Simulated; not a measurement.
# H5Er2F6, r2SCAN: a self-consistent calculation at fixed positions

Program: an electronic-structure code (development build), plane waves with its own PAW datasets. The cell is a crystal's, with a point defect. It was generated, and needn't be a real material.

## Input

Lengths are in Å, energies in eV and positions fractional. Keys for the starting density, mixing and convergence are left out.

```yaml
crystal:
  lattice:
    - [6.735301, 0.043998, 0.052124]
    - [-3.329547, 5.759705, -0.003134]
    - [0.029447, 0.014957, 3.745851]
  atoms:
    - { symbol: H, position: [0.235334, 0.153966, 0.222214] }
    - { symbol: H, position: [0.081712, 0.230316, 0.735337] }
    - { symbol: H, position: [0.859467, 0.089136, 0.21616] }
    - { symbol: H, position: [0.767171, 0.849373, 0.725913] }
    - { symbol: H, position: [0.158971, 0.918099, 0.752374] }
    - { symbol: Er, position: [0.323396, 0.658216, 0.245268] }
    - { symbol: Er, position: [0.666858, 0.328632, 0.74519] }
    - { symbol: F, position: [0.407109, 0.319465, 0.237943] }
    - { symbol: F, position: [0.099797, 0.400047, 0.73492] }
    - { symbol: F, position: [0.684309, 0.069179, 0.26659] }
    - { symbol: F, position: [0.588258, 0.696021, 0.751233] }
    - { symbol: F, position: [0.917568, 0.600177, 0.28404] }
    - { symbol: F, position: [0.298647, 0.910297, 0.750471] }
kpoints:
  mp_grid: { grid: [3, 3, 5], shift: [0.5, 0.5, 0.0] }
magnetization:
  spin_polarized: false
scf:
  occupations: { method: fermi_dirac }
  lower_state_search: standard
hamiltonian:
  pseudopotentials: { kind: paw }
  xc: r2scan
basis:
  ecutwfc: 500
```

## Result

- Free energy: -29135.1241 eV per cell, -2241.1634 eV per atom (its zero depends on the PAW datasets)
- Energy extrapolated to zero smearing: -29134.7182 eV per cell
- Valence electrons: 91
- k-points at the start of the run: 23
- Spin: not polarised

Electrons near each atom are the smooth valence density's integral over a sphere (radii in Å: H 0.66, Er 1.40, F 0.96). The spheres may overlap, only waves up to 11 Å⁻¹ are summed, and the values aren't ionic charges.

| Atom | Electrons |
|---|---|
| H 1 | 0.67 |
| H 2 | 0.75 |
| H 3 | 0.66 |
| H 4 | 0.66 |
| H 5 | 0.99 |
| Er 6 | 20.00 |
| Er 7 | 19.95 |
| F 8 | 6.78 |
| F 9 | 6.81 |
| F 10 | 6.78 |
| F 11 | 6.78 |
| F 12 | 6.70 |
| F 13 | 6.86 |

Long-wave Fourier components of the smooth valence density, as its integral over the cell times exp(-iG·r), in electrons:

| h k l | d, Å | Re | Im |
|---|---|---|---|
| 1 0 0 | 5.853 | -20.6 | -1.91 |
| 1 -1 0 | 5.787 | -21.4 | 1.86 |
| 0 1 0 | 5.781 | -21.0 | -0.65 |
| 0 0 1 | 3.745 | -1.87 | 0.50 |
| 2 -1 0 | 3.367 | 17.8 | -0.48 |
| 1 1 0 | 3.364 | 19.4 | 2.55 |
| 1 -2 0 | 3.326 | 20.0 | 0.29 |
| 1 0 1 | 3.180 | -17.9 | -2.26 |
| 1 -1 1 | 3.158 | 18.0 | 0.85 |
| 0 1 1 | 3.155 | 16.9 | 1.47 |
| 0 1 -1 | 3.132 | -15.2 | -1.21 |
| 1 -1 -1 | 3.131 | -14.8 | 0.70 |
| 1 0 -1 | 3.130 | 14.6 | -1.58 |
| 2 0 0 | 2.926 | -15.8 | -2.48 |

This state isn't known to be the ground state.
